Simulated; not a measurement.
# Eu2Sn2As2, a composed functional: a self-consistent calculation at fixed positions

Program: an electronic-structure code (development build), plane waves with its own PAW datasets. The cell is a known structure type with other elements put in, then strained and with its atoms displaced. It was generated, and needn't be a real material.

## Input

Lengths are in Å, energies in eV and positions fractional. Keys for the starting density, mixing and convergence are left out.

```yaml
crystal:
  lattice:
    - [4.136259, 0.00778, -0.04926]
    - [0.00778, 4.163941, 0.00537]
    - [-0.101044, 0.011015, 8.622219]
  atoms:
    - { symbol: Eu, position: [0.218463, 0.272775, 0.672923], spin: 7.0 }
    - { symbol: Eu, position: [0.727247, 0.743928, 0.312999], spin: 7.0 }
    - { symbol: Sn, position: [0.221263, 0.247174, 0.034555], spin: 0.0 }
    - { symbol: Sn, position: [0.717019, 0.765085, 0.91317], spin: 0.0 }
    - { symbol: As, position: [0.270292, 0.260031, 0.328552], spin: 0.0 }
    - { symbol: As, position: [0.72992, 0.749239, 0.646967], spin: 0.0 }
kpoints:
  mp_grid: { grid: [3, 3, 1], shift: [0, 0, 0] }
magnetization:
  spin_polarized: true
scf:
  occupations: { method: fermi_dirac }
hamiltonian:
  pseudopotentials: { kind: paw }
  xc:
    exchange: hjs_pbesol
    correlation: pbesol
    exx: { coeff: 0.242, omega: 0.248 }
basis:
  ecutwfc: 420
```

## Result

The hybrid ran on the mesh above. Its free energy and density were then corrected to a 4×4×2 mesh, by adding the change that a PBEsol run showed between the two meshes.

- Free energy: -38987.8932 eV per cell, -6497.9822 eV per atom (its zero depends on the PAW datasets)
- Valence electrons: 92
- k-points at the start of the run: 5
- Spin: collinear
- Total spin moment of the cell: about 13.8 μB

Electrons near each atom are the smooth valence density's integral over a sphere (radii in Å: Eu 1.40, Sn 1.40, As 1.40). The spheres may overlap, only waves up to 11 Å⁻¹ are summed, and the values aren't ionic charges. The spin moments are the program's own, from other spheres that don't overlap.

| Atom | Electrons | Spin moment, μB |
|---|---|---|
| Eu 1 | 14.96 | 6.76 |
| Eu 2 | 14.94 | 6.74 |
| Sn 3 | 12.29 | 0.00 |
| Sn 4 | 12.43 | 0.00 |
| As 5 | 14.28 | -0.09 |
| As 6 | 14.46 | -0.07 |

Long-wave Fourier components of the smooth valence density, as its integral over the cell times exp(-iG·r), in electrons:

| h k l | d, Å | Re | Im |
|---|---|---|---|
| 0 0 1 | 8.620 | -4.99 | 2.13 |
| 0 0 2 | 4.310 | -11.7 | 1.95 |
| 0 1 0 | 4.164 | -1.90 | 0.09 |
| 1 0 0 | 4.135 | -2.64 | 0.06 |
| 1 0 -1 | 3.763 | 6.62 | -4.10 |
| 0 1 1 | 3.753 | -3.29 | -1.86 |
| 0 1 -1 | 3.746 | 7.78 | -1.80 |
| 1 0 1 | 3.695 | -4.34 | 0.47 |
| 1 0 -2 | 3.020 | 8.66 | 2.39 |
| 0 1 2 | 2.999 | -5.35 | -1.16 |
| 0 1 -2 | 2.991 | 9.17 | -3.20 |
| 1 0 2 | 2.949 | -5.44 | -6.54 |
| 1 1 0 | 2.940 | -54.4 | -4.13 |
| 1 -1 0 | 2.929 | 53.7 | 8.40 |

This state isn't known to be the ground state.
